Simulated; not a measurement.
# Si2Yb2O2, r2SCAN: a self-consistent calculation at fixed positions

Program: an electronic-structure code (development build), plane waves with its own PAW datasets. The cell is a known structure type with other elements put in, then strained and with its atoms displaced. It was generated, and needn't be a real material.

## Input

Lengths are in Å, energies in eV and positions fractional. Keys for the starting density, mixing and convergence are left out.

```yaml
crystal:
  lattice:
    - [3.462427, -0.013341, 0.083765]
    - [-0.013341, 3.408885, -0.004949]
    - [0.1839, -0.010866, 7.596222]
  atoms:
    - { symbol: Si, position: [0.997256, 0.505338, 0.681337] }
    - { symbol: Si, position: [0.494999, 0.001703, 0.327922] }
    - { symbol: Yb, position: [0.020326, 0.50802, 0.13413] }
    - { symbol: Yb, position: [0.486128, 0.007181, 0.864987] }
    - { symbol: O, position: [0.988512, 0.988048, 0.006557] }
    - { symbol: O, position: [0.513085, 0.48526, 0.001078] }
kpoints:
  mp_grid: { grid: [5, 5, 3], shift: [0.5, 0.0, 0.0] }
magnetization:
  spin_polarized: false
scf:
  occupations: { method: fermi_dirac }
  lower_state_search: standard
hamiltonian:
  pseudopotentials: { kind: paw }
  xc: r2scan
basis:
  ecutwfc: 500
```

## Result

- Free energy: -30026.4376 eV per cell, -5004.4063 eV per atom (its zero depends on the PAW datasets)
- Energy extrapolated to zero smearing: -30026.3424 eV per cell
- Valence electrons: 68
- k-points at the start of the run: 38
- Spin: not polarised

Electrons near each atom are the smooth valence density's integral over a sphere (radii in Å: Si 1.40, Yb 1.40, O 0.95). The spheres may overlap, only waves up to 11 Å⁻¹ are summed, and the values aren't ionic charges.

| Atom | Electrons |
|---|---|
| Si 1 | 2.97 |
| Si 2 | 2.93 |
| Yb 3 | 23.22 |
| Yb 4 | 23.09 |
| O 5 | 6.04 |
| O 6 | 6.04 |

Long-wave Fourier components of the smooth valence density, as its integral over the cell times exp(-iG·r), in electrons:

| h k l | d, Å | Re | Im |
|---|---|---|---|
| 0 0 1 | 7.590 | 38.2 | -0.11 |
| 0 0 2 | 3.795 | 3.41 | -0.39 |
| 1 0 0 | 3.459 | -0.06 | -3.09 |
| 0 1 0 | 3.409 | 0.01 | 0.04 |
| 1 0 1 | 3.207 | -0.47 | -25.2 |
| 0 1 -1 | 3.113 | -1.29 | -23.0 |
| 0 1 1 | 3.107 | 1.04 | 22.9 |
| 1 0 -1 | 3.092 | 0.61 | 21.5 |
| 1 0 2 | 2.620 | -0.45 | -29.8 |
| 0 1 -2 | 2.539 | -1.54 | -29.7 |
| 0 1 2 | 2.533 | 1.30 | 29.5 |
| 0 0 3 | 2.530 | -15.1 | -0.89 |
| 1 0 -2 | 2.497 | 0.65 | 30.6 |
| 1 -1 0 | 2.437 | -21.1 | -1.49 |

This state isn't known to be the ground state.
